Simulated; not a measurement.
# Zr4C2S2, r2SCAN: a self-consistent calculation at fixed positions

Program: an electronic-structure code (development build), plane waves with its own PAW datasets. The cell is strained, with displaced atoms. It was generated, and needn't be a real material.

## Input

Lengths are in Å, energies in eV and positions fractional. Keys for the starting density, mixing and convergence are left out.

```yaml
crystal:
  lattice:
    - [1.732129, 2.875335, 0.06077]
    - [-1.804099, 2.916886, -0.020712]
    - [0.29056, 0.082471, 12.164261]
  atoms:
    - { symbol: Zr, position: [0.271396, 0.343107, 0.092] }
    - { symbol: Zr, position: [0.697682, 0.656223, 0.596127] }
    - { symbol: Zr, position: [0.306069, 0.369939, 0.407672] }
    - { symbol: Zr, position: [0.68353, 0.706298, 0.913265] }
    - { symbol: C, position: [0.025702, 0.998267, 0.011758] }
    - { symbol: C, position: [0.002129, 0.982249, 0.500627] }
    - { symbol: S, position: [0.670042, 0.705927, 0.224714] }
    - { symbol: S, position: [0.299603, 0.344362, 0.758731] }
kpoints:
  mp_grid: { grid: [6, 6, 2], shift: [0.5, 0.5, 0.0] }
magnetization:
  spin_polarized: false
scf:
  occupations: { method: fermi_dirac }
  lower_state_search: "off"
hamiltonian:
  pseudopotentials: { kind: paw }
  xc: r2scan
basis:
  ecutwfc: 500
```

## Result

- Free energy: -19104.8971 eV per cell, -2388.1121 eV per atom (its zero depends on the PAW datasets)
- Energy extrapolated to zero smearing: -19104.8691 eV per cell
- Valence electrons: 68
- k-points at the start of the run: 36
- Spin: not polarised

Electrons near each atom are the smooth valence density's integral over a sphere (radii in Å: Zr 1.40, C 1.06, S 1.32). The spheres may overlap, only waves up to 11 Å⁻¹ are summed, and the values aren't ionic charges.

| Atom | Electrons |
|---|---|
| Zr 1 | 10.65 |
| Zr 2 | 10.23 |
| Zr 3 | 10.21 |
| Zr 4 | 10.29 |
| C 5 | 4.13 |
| C 6 | 3.99 |
| S 7 | 5.58 |
| S 8 | 5.51 |

Long-wave Fourier components of the smooth valence density, as the integral over the cell of the density times exp(-iG·r), in electrons:

| h k l | d, Å | Re | Im |
|---|---|---|---|
| 0 0 1 | 12.153 | 1.60 | -0.30 |
| 0 0 2 | 6.077 | 13.6 | -2.07 |
| 0 0 3 | 4.051 | -1.17 | -1.09 |
| 0 1 0 | 3.049 | -9.71 | 2.05 |
| 0 0 4 | 3.038 | -6.05 | 1.22 |
| 1 0 0 | 2.983 | -4.21 | -1.07 |
| 0 1 -1 | 2.981 | 7.81 | -0.08 |
| 0 1 1 | 2.935 | -4.16 | 0.64 |
| 1 0 1 | 2.929 | -6.96 | -0.92 |
| 1 1 0 | 2.895 | -13.2 | 0.76 |
| 1 0 -1 | 2.866 | 7.39 | 0.05 |
| 1 1 1 | 2.826 | 2.74 | -1.62 |
| 1 1 -1 | 2.807 | -8.02 | -0.77 |
| 0 1 -2 | 2.762 | 1.99 | 0.09 |

This state isn't known to be the ground state.
